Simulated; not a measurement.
# MnAgF3, PBE +U: a self-consistent calculation at fixed positions

Program: an electronic-structure code (development build), plane waves with its own PAW datasets. The cell is a known structure type with other elements put in, then strained and with its atoms displaced. It was generated, and needn't be a real material.

## Input

Lengths are in Å, energies in eV and positions fractional. Keys for the starting density, mixing and convergence are left out.

```yaml
crystal:
  lattice:
    - [3.895804, 0.008591, 0.042259]
    - [0.008591, 3.862712, -0.005074]
    - [0.042259, -0.005074, 3.907857]
  atoms:
    - { symbol: Mn, position: [0.503168, 0.505526, 0.487196] }
    - { symbol: Ag, position: [0.00378, 0.001742, 0.010512] }
    - { symbol: F, position: [0.493388, 0.478617, 0.997819] }
    - { symbol: F, position: [0.996127, 0.48509, 0.498938] }
    - { symbol: F, position: [0.49326, 0.009421, 0.512201] }
kpoints:
  mp_grid: { grid: [5, 5, 5], shift: [0.5, 0.5, 0.5] }
magnetization:
  spin_polarized: true
scf:
  occupations: { method: gaussian, width: 0.1681 }
hamiltonian:
  pseudopotentials: { kind: paw }
  xc: pbe
  hubbard:
    projectors: all-electron-ortho-atomic
    sites: [{ species: Mn, l: d, u_eff: 4.61 }]
basis:
  ecutwfc: 420
```

## Result

- Free energy: -13913.0316 eV per cell, -2782.6063 eV per atom (its zero depends on the PAW datasets)
- Energy extrapolated to zero smearing: -13913.0295 eV per cell
- Valence electrons: 55
- k-points at the start of the run: 63
- Spin: collinear
- Total spin moment of the cell: about 4.9 μB

Electrons near each atom are the smooth valence density's integral over a sphere (radii in Å: Mn 1.40, Ag 1.40, F 0.96). The spheres may overlap, only waves up to 11 Å⁻¹ are summed, and the values aren't ionic charges. The spin moments are the program's own, from other spheres that don't overlap.

| Atom | Electrons | Spin moment, μB |
|---|---|---|
| Mn 1 | 15.15 | 3.94 |
| Ag 2 | 17.76 | 0.01 |
| F 3 | 6.77 | 0.06 |
| F 4 | 6.78 | 0.06 |
| F 5 | 6.78 | 0.06 |

Eigenvalues of the Hubbard occupation matrices (spin up; spin down):

- Mn 1 3d: 0.95 0.96 1.00 1.00 1.00; 0.04 0.04 0.04 0.09 0.10

Long-wave Fourier components of the smooth valence density, as its integral over the cell times exp(-iG·r), in electrons:

| h k l | d, Å | Re | Im |
|---|---|---|---|
| 0 0 1 | 3.907 | -3.05 | -1.40 |
| 1 0 0 | 3.895 | -3.07 | -0.48 |
| 0 1 0 | 3.863 | -3.01 | -1.50 |
| 1 0 1 | 2.789 | 16.6 | -1.11 |
| 0 1 -1 | 2.751 | 16.4 | -0.74 |
| 1 1 0 | 2.749 | 16.4 | -0.56 |
| 0 1 1 | 2.743 | 16.5 | -0.01 |
| 1 -1 0 | 2.737 | 16.4 | -0.66 |
| 1 0 -1 | 2.729 | 16.3 | -0.10 |
| 1 1 1 | 2.263 | 14.7 | -0.23 |
| 1 -1 1 | 2.260 | 14.9 | -2.12 |
| 1 1 -1 | 2.234 | 14.7 | 2.93 |
| 1 -1 -1 | 2.224 | 14.5 | 1.05 |
| 0 0 2 | 1.954 | 27.2 | -0.32 |

This state isn't known to be the ground state.
